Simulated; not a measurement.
# O2Pt, r2SCAN: a self-consistent calculation at fixed positions

Program: an electronic-structure code (development build), plane waves with its own PAW datasets. The cell matches entry 1537410 of the Crystallography Open Database, at 1.045 times its volume per atom.

## Input

Lengths are in Å, energies in eV and positions fractional. Keys for the starting density, mixing and convergence are left out.

```yaml
crystal:
  lattice:
    - [3.14544548, 0.0, 0.0]
    - [-1.57272274, 2.72403696, 0.0]
    - [0.0, 0.0, 4.22199956]
  atoms:
    - { symbol: O, position: [0.3333, 0.6667, 0.25] }
    - { symbol: O, position: [0.6667, 0.3333, 0.75] }
    - { symbol: Pt, position: [0.0, 0.0, 0.0] }
kpoints:
  mp_grid: { grid: [7, 7, 4], shift: [0.0, 0.0, 0.0] }
magnetization:
  spin_polarized: false
scf:
  occupations: { method: methfessel_paxton, width: 0.0641 }
hamiltonian:
  pseudopotentials: { kind: paw }
  xc: r2scan
basis:
  ecutwfc: 500
```

## Result

- Free energy: -13670.1898 eV per cell, -4556.7299 eV per atom (its zero depends on the PAW datasets)
- Energy extrapolated to zero smearing: -13670.1898 eV per cell
- Valence electrons: 30
- k-points at the start of the run: 60
- Spin: not polarised

Electrons near each atom are the smooth valence density's integral over a sphere (radii in Å: O 0.95, Pt 1.40). The spheres may overlap, only waves up to 11 Å⁻¹ are summed, and the values aren't ionic charges.

| Atom | Electrons |
|---|---|
| O 1 | 5.57 |
| O 2 | 5.57 |
| Pt 3 | 17.08 |

Long-wave Fourier components of the smooth valence density, as its integral over the cell times exp(-iG·r), in electrons:

| h k l | d, Å | Re | Im |
|---|---|---|---|
| 0 0 1 | 4.222 | 13.4 | 0.00 |
| 0 1 0 | 2.724 | 5.65 | 0.00 |
| 1 0 0 | 2.724 | 5.65 | 0.00 |
| 1 -1 0 | 2.724 | 5.65 | 0.00 |
| 0 1 1 | 2.289 | 14.0 | 0.00 |
| 0 1 -1 | 2.289 | 1.89 | 0.00 |
| 1 0 1 | 2.289 | 1.89 | 0.00 |
| 1 0 -1 | 2.289 | 14.0 | 0.00 |
| 1 -1 1 | 2.289 | 14.0 | 0.00 |
| 1 -1 -1 | 2.289 | 1.89 | 0.00 |
| 0 0 2 | 2.111 | 0.75 | 0.00 |
| 0 1 2 | 1.669 | 6.52 | 0.00 |
| 0 1 -2 | 1.669 | 6.65 | 0.00 |
| 1 0 2 | 1.669 | 6.65 | 0.00 |

This state isn't known to be the ground state.
